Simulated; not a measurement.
# Tb4Se3N2, LDA: a self-consistent calculation at fixed positions

Program: an electronic-structure code (development build), plane waves with its own PAW datasets. The cell matches entry 1534608 of the Crystallography Open Database, at 0.981 times its volume per atom.

## Input

Lengths are in Å, energies in eV and positions fractional. Keys for the starting density, mixing and convergence are left out.

```yaml
crystal:
  lattice:
    - [6.62624668, 1.95921373, 0.0]
    - [6.62624668, -1.95921373, 0.0]
    - [6.65904103, 0.0, -7.83070351]
  atoms:
    - { symbol: Tb, position: [0.11416, 0.11416, 0.64083], spin: 6.0 }
    - { symbol: Tb, position: [0.88584, 0.88584, 0.35917], spin: -6.0 }
    - { symbol: Se, position: [0.0, 0.0, 0.0] }
    - { symbol: "N", position: [0.2887, 0.2887, 0.3602] }
    - { symbol: "N", position: [0.7113, 0.7113, 0.6398] }
    - { symbol: Se, position: [0.39381, 0.39381, 0.7722] }
    - { symbol: Se, position: [0.60619, 0.60619, 0.2278] }
    - { symbol: Tb, position: [0.29206, 0.29206, 0.14839], spin: 6.0 }
    - { symbol: Tb, position: [0.70794, 0.70794, 0.85161], spin: -6.0 }
kpoints:
  mp_grid: { grid: [5, 5, 3], shift: [0.5, 0.5, 0.0] }
magnetization:
  spin_polarized: true
scf:
  occupations: { method: fermi_dirac, width: 0.0209 }
hamiltonian:
  pseudopotentials: { kind: paw }
  xc: lda
basis:
  ecutwfc: 420
```

## Result

- Free energy: -55848.6581 eV per cell, -6205.4065 eV per atom (its zero depends on the PAW datasets)
- Energy extrapolated to zero smearing: -55848.6109 eV per cell
- Valence electrons: 134
- k-points at the start of the run: 24
- Spin: collinear
- Total spin moment of the cell: about 0.0 μB

Electrons near each atom are the smooth valence density's integral over a sphere (radii in Å: Tb 1.40, Se 1.40, N 1.02). The spheres may overlap, only waves up to 11 Å⁻¹ are summed, and the values aren't ionic charges. The spin moments are the program's own, from other spheres that don't overlap.

| Atom | Electrons | Spin moment, μB |
|---|---|---|
| Tb 1 | 16.87 | 5.81 |
| Tb 2 | 16.87 | -5.81 |
| Se 3 | 15.18 | 0.00 |
| N 4 | 4.87 | 0.00 |
| N 5 | 4.87 | 0.00 |
| Se 6 | 15.10 | 0.01 |
| Se 7 | 15.10 | -0.01 |
| Tb 8 | 16.88 | 5.70 |
| Tb 9 | 16.88 | -5.70 |

Long-wave Fourier components of the smooth valence density, as its integral over the cell times exp(-iG·r), in electrons:

| h k l | d, Å | Re | Im |
|---|---|---|---|
| 0 0 1 | 7.831 | 11.8 | 0.00 |
| 1 1 1 | 6.626 | 15.2 | 0.00 |
| 1 1 2 | 5.069 | -10.7 | 0.00 |
| 1 1 0 | 5.048 | -10.1 | 0.00 |
| 0 0 2 | 3.915 | -26.6 | 0.00 |
| 1 0 1 | 3.655 | -3.85 | 0.00 |
| 0 1 1 | 3.655 | -3.85 | 0.00 |
| 1 0 0 | 3.653 | 3.92 | 0.00 |
| 0 1 0 | 3.653 | 3.92 | 0.00 |
| 1 1 3 | 3.377 | 65.4 | 0.00 |
| 1 1 -1 | 3.365 | -7.62 | 0.00 |
| 2 2 2 | 3.313 | 8.12 | 0.00 |
| 2 2 3 | 3.056 | -5.80 | 0.00 |
| 1 0 2 | 3.051 | 0.25 | 0.00 |

This state isn't known to be the ground state. An open f shell has many self-consistent states, and a run often ends in a higher one.
